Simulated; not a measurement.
# Be8B2, PBE: a self-consistent calculation at fixed positions

Program: an electronic-structure code (development build), plane waves with its own PAW datasets. The cell is strained, with displaced atoms. It was generated, and needn't be a real material.

## Input

Lengths are in Å, energies in eV and positions fractional. Keys for the starting density, mixing and convergence are left out.

```yaml
crystal:
  lattice:
    - [3.330887, 0.02924, -0.025913]
    - [0.02924, 3.291653, -0.011193]
    - [-0.054227, -0.023422, 7.068728]
  atoms:
    - { symbol: Be, position: [0.980462, 0.987094, 0.990994] }
    - { symbol: Be, position: [0.49528, 0.484858, 0.00011] }
    - { symbol: Be, position: [0.053393, 0.491535, 0.459245] }
    - { symbol: Be, position: [0.491194, 0.025203, 0.501181] }
    - { symbol: B, position: [0.96418, 0.503335, 0.168336] }
    - { symbol: B, position: [0.480802, 0.997943, 0.835877] }
    - { symbol: Be, position: [0.977094, 0.949679, 0.294869] }
    - { symbol: Be, position: [0.487027, 0.50517, 0.30835] }
    - { symbol: Be, position: [0.536179, 0.509996, 0.695909] }
    - { symbol: Be, position: [0.002728, 0.993856, 0.67048] }
kpoints:
  mp_grid: { grid: [5, 6, 3], shift: [0.5, 0.5, 0.0] }
magnetization:
  spin_polarized: false
scf:
  occupations: { method: fermi_dirac }
  lower_state_search: "off"
hamiltonian:
  pseudopotentials: { kind: paw }
  xc: pbe
basis:
  ecutwfc: 420
```

## Result

- Free energy: -1053.1095 eV per cell, -105.3110 eV per atom (its zero depends on the PAW datasets)
- Energy extrapolated to zero smearing: -1053.0882 eV per cell
- Valence electrons: 22
- k-points at the start of the run: 45
- Spin: not polarised

Electrons near each atom are the smooth valence density's integral over a sphere (radii in Å: Be 1.31, B 1.15). The spheres may overlap, only waves up to 11 Å⁻¹ are summed, and the values aren't ionic charges.

| Atom | Electrons |
|---|---|
| Be 1 | 2.44 |
| Be 2 | 2.48 |
| Be 3 | 2.76 |
| Be 4 | 2.58 |
| B 5 | 3.25 |
| B 6 | 3.14 |
| Be 7 | 2.84 |
| Be 8 | 2.80 |
| Be 9 | 2.51 |
| Be 10 | 2.49 |

Long-wave Fourier components of the smooth valence density, as its integral over the cell times exp(-iG·r), in electrons:

| h k l | d, Å | Re | Im |
|---|---|---|---|
| 0 0 1 | 7.068 | 0.33 | -0.49 |
| 0 0 2 | 3.534 | -0.94 | 0.40 |
| 1 0 0 | 3.330 | -0.06 | 0.13 |
| 0 1 0 | 3.291 | -0.07 | 0.25 |
| 1 0 -1 | 3.031 | -0.37 | 3.11 |
| 1 0 1 | 2.995 | 0.25 | -2.28 |
| 0 1 -1 | 2.991 | -0.19 | -2.66 |
| 0 1 1 | 2.976 | 0.19 | 2.78 |
| 1 0 -2 | 2.442 | -0.52 | 1.43 |
| 0 1 -2 | 2.416 | 0.18 | -1.67 |
| 1 0 2 | 2.405 | 0.33 | -1.81 |
| 0 1 2 | 2.401 | 0.13 | 1.10 |
| 1 1 0 | 2.362 | -0.77 | 0.02 |
| 0 0 3 | 2.356 | -0.94 | 0.06 |

This state isn't known to be the ground state.
